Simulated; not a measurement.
# V2, RPBE: a self-consistent calculation at fixed positions

Program: an electronic-structure code (development build), plane waves with its own PAW datasets. The cell is a known structure type with other elements put in, at an estimated volume. It was generated, and needn't be a real material.

## Input

Lengths are in Å, energies in eV and positions fractional. Keys for the starting density, mixing and convergence are left out.

```yaml
crystal:
  lattice:
    - [-3.169646, 3.169646, 2.614858]
    - [1.584823, -1.584823, 1.307429]
    - [1.584823, 1.584823, -1.307429]
  atoms:
    - { symbol: V, position: [0.0, 0.0, 0.0] }
    - { symbol: V, position: [0.5, 0.0, 0.0] }
kpoints:
  mp_grid: { grid: [5, 9, 8], shift: [0.0, 0.5, 0.5] }
magnetization:
  spin_polarized: false
scf:
  occupations: { method: fermi_dirac }
hamiltonian:
  pseudopotentials: { kind: paw }
  xc: rpbe
basis:
  ecutwfc: 420
```

## Result

- Free energy: -5833.4296 eV per cell, -2916.7148 eV per atom (its zero depends on the PAW datasets)
- Energy extrapolated to zero smearing: -5833.3804 eV per cell
- Valence electrons: 26
- k-points at the start of the run: 180
- Spin: not polarised

Electrons near each atom are the smooth valence density's integral over a sphere (radii in Å: V 1.40). The spheres may overlap, only waves up to 11 Å⁻¹ are summed, and the values aren't ionic charges.

| Atom | Electrons |
|---|---|
| V 1 | 12.60 |
| V 2 | 12.60 |

Long-wave Fourier components of the smooth valence density, as its integral over the cell times exp(-iG·r), in electrons:

| h k l | d, Å | Re | Im |
|---|---|---|---|
| 0 0 1 | 2.241 | 12.9 | 0.00 |
| 2 -1 0 | 2.241 | 12.9 | 0.00 |
| 0 1 0 | 2.017 | 11.4 | 0.00 |
| 0 1 -1 | 2.017 | 11.4 | 0.00 |
| 2 0 0 | 2.017 | 11.4 | 0.00 |
| 2 0 -1 | 2.017 | 11.4 | 0.00 |
| 2 -1 1 | 1.585 | 8.22 | 0.00 |
| 2 -1 -1 | 1.585 | 8.22 | 0.00 |
| 2 1 -1 | 1.307 | 5.65 | 0.00 |
| 4 -1 0 | 1.246 | 5.02 | 0.00 |
| 4 -1 -1 | 1.246 | 5.02 | 0.00 |
| 0 1 1 | 1.246 | 5.02 | 0.00 |
| 0 1 -2 | 1.246 | 5.02 | 0.00 |
| 2 0 1 | 1.246 | 5.02 | 0.00 |

This state isn't known to be the ground state.
